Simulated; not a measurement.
# Co2Se2, a composed functional: a self-consistent calculation at fixed positions

Program: an electronic-structure code (development build), plane waves with its own PAW datasets. The cell is a known structure type with other elements put in, then strained and with its atoms displaced. It was generated, and needn't be a real material.

## Input

Lengths are in Å, energies in eV and positions fractional. Keys for the starting density, mixing and convergence are left out.

```yaml
crystal:
  lattice:
    - [3.474253, -0.022201, -0.057444]
    - [-1.756353, 3.051626, 0.060782]
    - [-0.087603, 0.056457, 5.537085]
  atoms:
    - { symbol: Co, position: [0.058293, 0.994748, 0.02002] }
    - { symbol: Co, position: [0.962693, 0.955521, 0.510444] }
    - { symbol: Se, position: [0.350495, 0.681076, 0.283854] }
    - { symbol: Se, position: [0.705326, 0.321424, 0.747795] }
kpoints:
  mp_grid: { grid: [4, 4, 2], shift: [0, 0, 0] }
magnetization:
  spin_polarized: false
scf:
  occupations: { method: fermi_dirac, width: 0.0609 }
hamiltonian:
  pseudopotentials: { kind: paw }
  xc:
    exchange: pbe
    correlation: pbe
    exx: { coeff: 0.199, omega: 0.26 }
basis:
  ecutwfc: 420
```

## Result

The hybrid ran on the mesh above. Its free energy and density were then corrected to a 6×6×3 mesh, by adding the change that a PBE run showed between the two meshes.

- Free energy: -21189.2617 eV per cell, -5297.3154 eV per atom (its zero depends on the PAW datasets)
- Valence electrons: 66
- k-points at the start of the run: 20
- Spin: not polarised

Electrons near each atom are the smooth valence density's integral over a sphere (radii in Å: Co 1.39, Se 1.40). The spheres may overlap, only waves up to 11 Å⁻¹ are summed, and the values aren't ionic charges.

| Atom | Electrons |
|---|---|
| Co 1 | 16.74 |
| Co 2 | 17.16 |
| Se 3 | 15.37 |
| Se 4 | 15.29 |

Long-wave Fourier components of the smooth valence density, as the integral over the cell of the density times exp(-iG·r), in electrons:

| h k l | d, Å | Re | Im |
|---|---|---|---|
| 0 0 1 | 5.534 | -3.25 | -0.61 |
| 0 1 0 | 3.040 | 15.6 | 4.03 |
| 1 -1 0 | 3.031 | 11.0 | -3.25 |
| 1 0 0 | 3.000 | 14.7 | 0.09 |
| 0 0 2 | 2.767 | 4.13 | -0.65 |
| 1 -1 -1 | 2.703 | -14.7 | -2.53 |
| 0 1 1 | 2.688 | 19.2 | -5.71 |
| 1 0 -1 | 2.657 | 18.9 | -7.79 |
| 0 1 -1 | 2.642 | -16.3 | -3.69 |
| 1 0 1 | 2.618 | -17.2 | -3.08 |
| 1 -1 1 | 2.617 | 14.6 | -9.02 |
| 1 -1 -2 | 2.084 | 32.4 | -0.22 |
| 0 1 2 | 2.067 | 22.7 | -1.35 |
| 1 0 -2 | 2.052 | 22.5 | 2.50 |

This state isn't known to be the ground state. Spin polarisation was switched off, and a magnetic state may lie much lower.
